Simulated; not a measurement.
# F3KZnSrFeO2, a composed functional +U: a self-consistent calculation at fixed positions

Program: an electronic-structure code (development build), plane waves with its own PAW datasets. The cell is a stack of two films. It was generated, and needn't be a real material.

## Input

Lengths are in Å, energies in eV and positions fractional. Keys for the starting density, mixing and convergence are left out.

```yaml
crystal:
  lattice:
    - [4.086944, 0.0551, 0.114146]
    - [-0.051631, -3.792668, 0.01261]
    - [0.25623, -0.030209, 9.286393]
  atoms:
    - { symbol: F, position: [0.625472, 0.316006, 0.125183] }
    - { symbol: F, position: [0.62519, 0.765772, 0.40647] }
    - { symbol: F, position: [0.140287, 0.330402, 0.39562] }
    - { symbol: K, position: [0.144136, 0.784526, 0.122877] }
    - { symbol: Zn, position: [0.618481, 0.385706, 0.40746] }
    - { symbol: Sr, position: [0.998348, 0.361338, 0.826364] }
    - { symbol: Fe, position: [0.457238, 0.801521, 0.667398], spin: 4.0 }
    - { symbol: O, position: [0.995373, 0.904748, 0.670747] }
    - { symbol: O, position: [0.496984, 0.841182, 0.842419] }
kpoints:
  mp_grid: { grid: [5, 5, 2], shift: [0.0, 0.0, 0.0] }
magnetization:
  spin_polarized: true
scf:
  occupations: { method: fermi_dirac }
hamiltonian:
  pseudopotentials: { kind: paw }
  xc: { exchange: slater, correlation: pbe }
  hubbard:
    sites: [{ species: Fe, l: d, u_eff: 2.32 }]
    projectors: all-electron-ortho-atomic
basis:
  ecutwfc: 420
```

## Result

- Free energy: -15928.4004 eV per cell, -1769.8223 eV per atom (its zero depends on the PAW datasets)
- Energy extrapolated to zero smearing: -15928.3888 eV per cell
- Valence electrons: 80
- k-points at the start of the run: 26
- Spin: collinear
- Total spin moment of the cell: about 4.0 μB

Electrons near each atom are the smooth valence density's integral over a sphere (radii in Å: F 0.96, K 1.40, Zn 1.40, Sr 1.40, Fe 1.40, O 0.95). The spheres may overlap, only waves up to 11 Å⁻¹ are summed, and the values aren't ionic charges. The spin moments are the program's own, from other spheres that don't overlap.

| Atom | Electrons | Spin moment, μB |
|---|---|---|
| F 1 | 6.60 | 0.00 |
| F 2 | 6.98 | 0.01 |
| F 3 | 6.63 | 0.00 |
| K 4 | 7.82 | 0.00 |
| Zn 5 | 13.44 | 0.00 |
| Sr 6 | 8.16 | 0.00 |
| Fe 7 | 16.30 | 2.79 |
| O 8 | 5.57 | 0.12 |
| O 9 | 5.67 | 0.19 |

Eigenvalues of the Hubbard occupation matrices (spin up; spin down):

- Fe 7 3d: 0.94 0.95 0.99 0.99 0.99; 0.08 0.16 0.18 0.28 0.77

Long-wave Fourier components of the smooth valence density, as its integral over the cell times exp(-iG·r), in electrons:

| h k l | d, Å | Re | Im |
|---|---|---|---|
| 0 0 1 | 9.275 | -12.9 | 6.44 |
| 0 0 2 | 4.638 | -7.77 | 2.36 |
| 1 0 0 | 4.081 | -14.1 | 2.12 |
| 1 0 1 | 3.814 | 14.7 | -4.65 |
| 0 1 0 | 3.792 | -3.33 | 9.43 |
| 1 0 -1 | 3.661 | 3.43 | -2.73 |
| 0 1 1 | 3.519 | -12.7 | 9.68 |
| 0 1 -1 | 3.500 | 17.9 | -14.3 |
| 1 0 2 | 3.152 | -8.16 | 4.46 |
| 0 0 3 | 3.092 | 3.84 | -27.1 |
| 1 0 -2 | 2.983 | 6.37 | 3.72 |
| 0 1 2 | 2.947 | 8.98 | -20.3 |
| 0 1 -2 | 2.924 | -20.8 | 5.53 |
| 1 -1 0 | 2.817 | -6.39 | 5.80 |

This state isn't known to be the ground state.
